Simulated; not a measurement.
# K4HgP2, a composed functional: a self-consistent calculation at fixed positions

Program: an electronic-structure code (development build), plane waves with its own PAW datasets. The cell is strained, with displaced atoms. It was generated, and needn't be a real material.

## Input

Lengths are in Å, energies in eV and positions fractional. Keys for the starting density, mixing and convergence are left out.

```yaml
crystal:
  lattice:
    - [2.851227, 4.989022, -0.034998]
    - [-2.81484, 4.968014, 0.05705]
    - [-0.158088, -3.298821, 9.050403]
  atoms:
    - { symbol: K, position: [0.380672, 0.37863, 0.167485] }
    - { symbol: K, position: [0.639527, 0.601177, 0.838866] }
    - { symbol: Hg, position: [0.986082, 0.005406, 0.981062] }
    - { symbol: P, position: [0.128266, 0.058379, 0.246548] }
    - { symbol: P, position: [0.923216, 0.899375, 0.743493] }
    - { symbol: K, position: [0.196255, 0.213167, 0.621768] }
    - { symbol: K, position: [0.810292, 0.774382, 0.369458] }
kpoints:
  mp_grid: { grid: [4, 4, 2], shift: [0.5, 0.5, 0.5] }
magnetization:
  spin_polarized: false
scf:
  occupations: { method: fermi_dirac }
  lower_state_search: "off"
hamiltonian:
  pseudopotentials: { kind: paw }
  xc: { exchange: rpw86, correlation: pbe }
basis:
  ecutwfc: 420
```

## Result

- Free energy: -21657.0112 eV per cell, -3093.8587 eV per atom (its zero depends on the PAW datasets)
- Energy extrapolated to zero smearing: -21657.0105 eV per cell
- Valence electrons: 66
- k-points at the start of the run: 16
- Spin: not polarised

Electrons near each atom are the smooth valence density's integral over a sphere (radii in Å: K 1.40, Hg 1.40, P 1.39). The spheres may overlap, only waves up to 11 Å⁻¹ are summed, and the values aren't ionic charges.

| Atom | Electrons |
|---|---|
| K 1 | 7.84 |
| K 2 | 7.84 |
| Hg 3 | 18.89 |
| P 4 | 4.40 |
| P 5 | 4.71 |
| K 6 | 7.83 |
| K 7 | 7.83 |

Long-wave Fourier components of the smooth valence density, as its integral over the cell times exp(-iG·r), in electrons:

| h k l | d, Å | Re | Im |
|---|---|---|---|
| 0 0 1 | 9.054 | 15.5 | 1.71 |
| 1 1 -1 | 4.893 | 14.9 | -1.73 |
| 0 1 0 | 4.855 | 15.0 | -0.29 |
| 1 0 0 | 4.837 | 17.6 | 0.99 |
| 1 1 0 | 4.681 | 8.42 | 0.56 |
| 1 0 -1 | 4.681 | 11.7 | -0.87 |
| 0 1 -1 | 4.571 | 10.1 | -2.06 |
| 0 0 2 | 4.527 | 1.88 | 3.56 |
| 0 1 1 | 4.036 | 7.33 | 0.76 |
| 1 1 -2 | 4.006 | 7.57 | -3.22 |
| 1 0 1 | 3.946 | 4.19 | 4.57 |
| 1 0 -2 | 3.703 | 32.5 | -2.31 |
| 1 1 1 | 3.679 | 31.2 | 2.77 |
| 0 1 -2 | 3.588 | 31.3 | -3.20 |

This state isn't known to be the ground state.
